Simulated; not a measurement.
# Sn3Gd, PBE: a self-consistent calculation at fixed positions

Program: an electronic-structure code (development build), plane waves with its own PAW datasets. The cell is a known structure type with other elements put in, then strained and with its atoms displaced. It was generated, and needn't be a real material.

## Input

Lengths are in Å, energies in eV and positions fractional. Keys for the starting density, mixing and convergence are left out.

```yaml
crystal:
  lattice:
    - [4.744425, 0.02095, 0.075917]
    - [0.02095, 4.652561, 0.134993]
    - [0.075917, 0.134993, 4.575072]
  atoms:
    - { symbol: Sn, position: [0.996616, 0.455528, 0.497129] }
    - { symbol: Sn, position: [0.507925, 0.025841, 0.5366] }
    - { symbol: Sn, position: [0.525648, 0.579009, 0.979288] }
    - { symbol: Gd, position: [0.029655, 0.00079, 0.930648] }
kpoints:
  mp_grid: { grid: [4, 4, 4], shift: [0.5, 0.5, 0.0] }
magnetization:
  spin_polarized: false
scf:
  occupations: { method: fermi_dirac }
  lower_state_search: "off"
hamiltonian:
  pseudopotentials: { kind: paw }
  xc: pbe
basis:
  ecutwfc: 420
```

## Result

- Free energy: -27398.9814 eV per cell, -6849.7454 eV per atom (its zero depends on the PAW datasets)
- Energy extrapolated to zero smearing: -27398.5932 eV per cell
- Valence electrons: 60
- k-points at the start of the run: 32
- Spin: not polarised

Electrons near each atom are the smooth valence density's integral over a sphere (radii in Å: Sn 1.40, Gd 1.40). The spheres may overlap, only waves up to 11 Å⁻¹ are summed, and the values aren't ionic charges.

| Atom | Electrons |
|---|---|
| Sn 1 | 12.29 |
| Sn 2 | 12.34 |
| Sn 3 | 12.29 |
| Gd 4 | 16.02 |

Long-wave Fourier components of the smooth valence density, as its integral over the cell times exp(-iG·r), in electrons:

| h k l | d, Å | Re | Im |
|---|---|---|---|
| 1 0 0 | 4.742 | 3.06 | -0.10 |
| 0 1 0 | 4.646 | 4.71 | 0.36 |
| 0 0 1 | 4.567 | 1.98 | 9.55 |
| 0 1 1 | 3.357 | 2.38 | 14.1 |
| 1 0 1 | 3.344 | 1.87 | 0.36 |
| 1 1 0 | 3.331 | 1.08 | -8.35 |
| 1 -1 0 | 3.307 | 2.18 | 2.10 |
| 1 0 -1 | 3.238 | 0.55 | -2.55 |
| 0 1 -1 | 3.166 | 2.64 | 1.90 |
| 1 1 1 | 2.778 | 30.2 | -2.28 |
| 1 -1 -1 | 2.703 | 29.1 | -3.60 |
| 1 -1 1 | 2.655 | 29.8 | 3.05 |
| 1 1 -1 | 2.613 | 26.4 | -8.35 |
| 2 0 0 | 2.371 | 26.6 | -5.39 |

This state isn't known to be the ground state.
